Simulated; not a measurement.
# Br6GeW2, PBE: a self-consistent calculation at fixed positions

Program: an electronic-structure code (development build), plane waves with its own PAW datasets. The cell is a known structure type with other elements put in, then strained and with its atoms displaced. It was generated, and needn't be a real material.

## Input

Lengths are in Å, energies in eV and positions fractional. Keys for the starting density, mixing and convergence are left out.

```yaml
crystal:
  lattice:
    - [0.003884, 5.025861, 4.861021]
    - [4.632927, -0.017252, 4.882157]
    - [4.523195, 4.937265, 0.092479]
  atoms:
    - { symbol: Br, position: [0.735871, 0.254402, 0.263213] }
    - { symbol: Br, position: [0.268529, 0.735741, 0.245293] }
    - { symbol: Br, position: [0.257852, 0.740832, 0.749634] }
    - { symbol: Br, position: [0.752519, 0.249698, 0.740142] }
    - { symbol: Br, position: [0.256905, 0.252597, 0.751259] }
    - { symbol: Br, position: [0.751908, 0.736218, 0.265787] }
    - { symbol: Ge, position: [0.49935, 0.489938, 0.504793] }
    - { symbol: W, position: [0.253019, 0.243637, 0.245005] }
    - { symbol: W, position: [0.742263, 0.755467, 0.755323] }
kpoints:
  mp_grid: { grid: [3, 3, 4], shift: [0.0, 0.5, 0.5] }
magnetization:
  spin_polarized: false
scf:
  occupations: { method: fermi_dirac }
  lower_state_search: "off"
hamiltonian:
  pseudopotentials: { kind: paw }
  xc: pbe
basis:
  ecutwfc: 420
```

## Result

- Free energy: -41750.0182 eV per cell, -4638.8909 eV per atom (its zero depends on the PAW datasets)
- Energy extrapolated to zero smearing: -41749.7052 eV per cell
- Valence electrons: 84
- k-points at the start of the run: 18
- Spin: not polarised

Electrons near each atom are the smooth valence density's integral over a sphere (radii in Å: Br 1.40, Ge 1.40, W 1.40). The spheres may overlap, only waves up to 11 Å⁻¹ are summed, and the values aren't ionic charges.

| Atom | Electrons |
|---|---|
| Br 1 | 6.23 |
| Br 2 | 6.06 |
| Br 3 | 6.15 |
| Br 4 | 6.07 |
| Br 5 | 6.11 |
| Br 6 | 6.08 |
| Ge 7 | 13.67 |
| W 8 | 11.75 |
| W 9 | 11.75 |

Long-wave Fourier components of the smooth valence density, as its integral over the cell times exp(-iG·r), in electrons:

| h k l | d, Å | Re | Im |
|---|---|---|---|
| 0 1 0 | 5.590 | -12.8 | -0.80 |
| 1 1 1 | 5.559 | -13.6 | -0.43 |
| 1 0 0 | 5.548 | -14.4 | -0.02 |
| 0 0 1 | 5.416 | -12.5 | 0.39 |
| 1 0 1 | 4.989 | 0.46 | -1.42 |
| 1 1 0 | 4.824 | 0.43 | 0.48 |
| 0 1 1 | 4.574 | 0.51 | 1.27 |
| 2 1 1 | 3.494 | 19.9 | 1.88 |
| 0 1 -1 | 3.442 | 19.8 | 0.79 |
| 1 -1 0 | 3.410 | 19.7 | -0.10 |
| 1 2 1 | 3.361 | 19.3 | 1.83 |
| 1 1 2 | 3.334 | 19.4 | -0.50 |
| 1 0 -1 | 3.280 | 19.2 | -0.68 |
| 2 0 1 | 2.998 | -8.86 | 0.17 |

This state isn't known to be the ground state.
